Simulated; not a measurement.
# Be3SbNa6, ωPBEh: a self-consistent calculation at fixed positions

Program: an electronic-structure code (development build), plane waves with its own PAW datasets. The system is an isolated atom, molecule or cluster in a periodic box.

## Input

Lengths are in Å, energies in eV and positions fractional. Keys for the starting density, mixing and convergence are left out.

```yaml
crystal:
  lattice:
    - [11.82625, 0.0, 0.0]
    - [0.0, 11.82625, 0.0]
    - [0.0, 0.0, 11.82625]
  atoms:
    - { symbol: Be, position: [0.328162351, 0.400769625, 0.5] }
    - { symbol: Sb, position: [0.5, 0.5, 0.5] }
    - { symbol: Be, position: [0.671837649, 0.400769625, 0.5] }
    - { symbol: Na, position: [0.500017184, 0.301569013, 0.306765578] }
    - { symbol: Na, position: [0.500017184, 0.301569013, 0.693234422] }
    - { symbol: Be, position: [0.5, 0.698401224, 0.5] }
    - { symbol: Na, position: [0.328179535, 0.599200612, 0.306765578] }
    - { symbol: Na, position: [0.328179535, 0.599200612, 0.693234422] }
    - { symbol: Na, position: [0.671854833, 0.599200612, 0.306765578] }
    - { symbol: Na, position: [0.671854833, 0.599200612, 0.693234422] }
kpoints:
  mp_grid: { grid: [1, 1, 1], shift: [0, 0, 0] }
magnetization:
  spin_polarized: false
scf:
  occupations: { method: fermi_dirac }
hamiltonian:
  pseudopotentials: { kind: paw }
  xc: wpbeh
basis:
  ecutwfc: 420
```

## Result

- Free energy: -15675.1753 eV per cell, -1567.5175 eV per atom (its zero depends on the PAW datasets)
- Valence electrons: 75
- k-points at the start of the run: 1
- Spin: not polarised

Electrons near each atom are the smooth valence density's integral over a sphere (radii in Å: Be 1.31, Sb 1.40, Na 1.40). The spheres may overlap, only waves up to 11 Å⁻¹ are summed, and the values aren't ionic charges.

| Atom | Electrons |
|---|---|
| Be 1 | 1.41 |
| Sb 2 | 13.30 |
| Be 3 | 1.41 |
| Na 4 | 8.13 |
| Na 5 | 8.13 |
| Be 6 | 1.41 |
| Na 7 | 8.14 |
| Na 8 | 8.14 |
| Na 9 | 8.14 |
| Na 10 | 8.14 |

Long-wave Fourier components of the smooth valence density, as its integral over the cell times exp(-iG·r), in electrons:

| h k l | d, Å | Re | Im |
|---|---|---|---|
| 0 0 1 | 11.826 | -38.6 | 0.00 |
| 0 1 0 | 11.826 | -51.9 | 3.13 |
| 1 0 0 | 11.826 | -51.9 | 0.00 |
| 0 1 1 | 8.362 | 28.6 | -0.76 |
| 0 1 -1 | 8.362 | 28.6 | -0.76 |
| 1 0 1 | 8.362 | 28.7 | 0.00 |
| 1 0 -1 | 8.362 | 28.7 | 0.00 |
| 1 1 0 | 8.362 | 34.2 | 5.44 |
| 1 -1 0 | 8.362 | 34.2 | -5.44 |
| 1 1 1 | 6.828 | -21.1 | -1.44 |
| 1 1 -1 | 6.828 | -21.1 | -1.44 |
| 1 -1 1 | 6.828 | -21.1 | 1.44 |
| 1 -1 -1 | 6.828 | -21.1 | 1.44 |
| 0 0 2 | 5.913 | -17.9 | 0.00 |

This state isn't known to be the ground state.
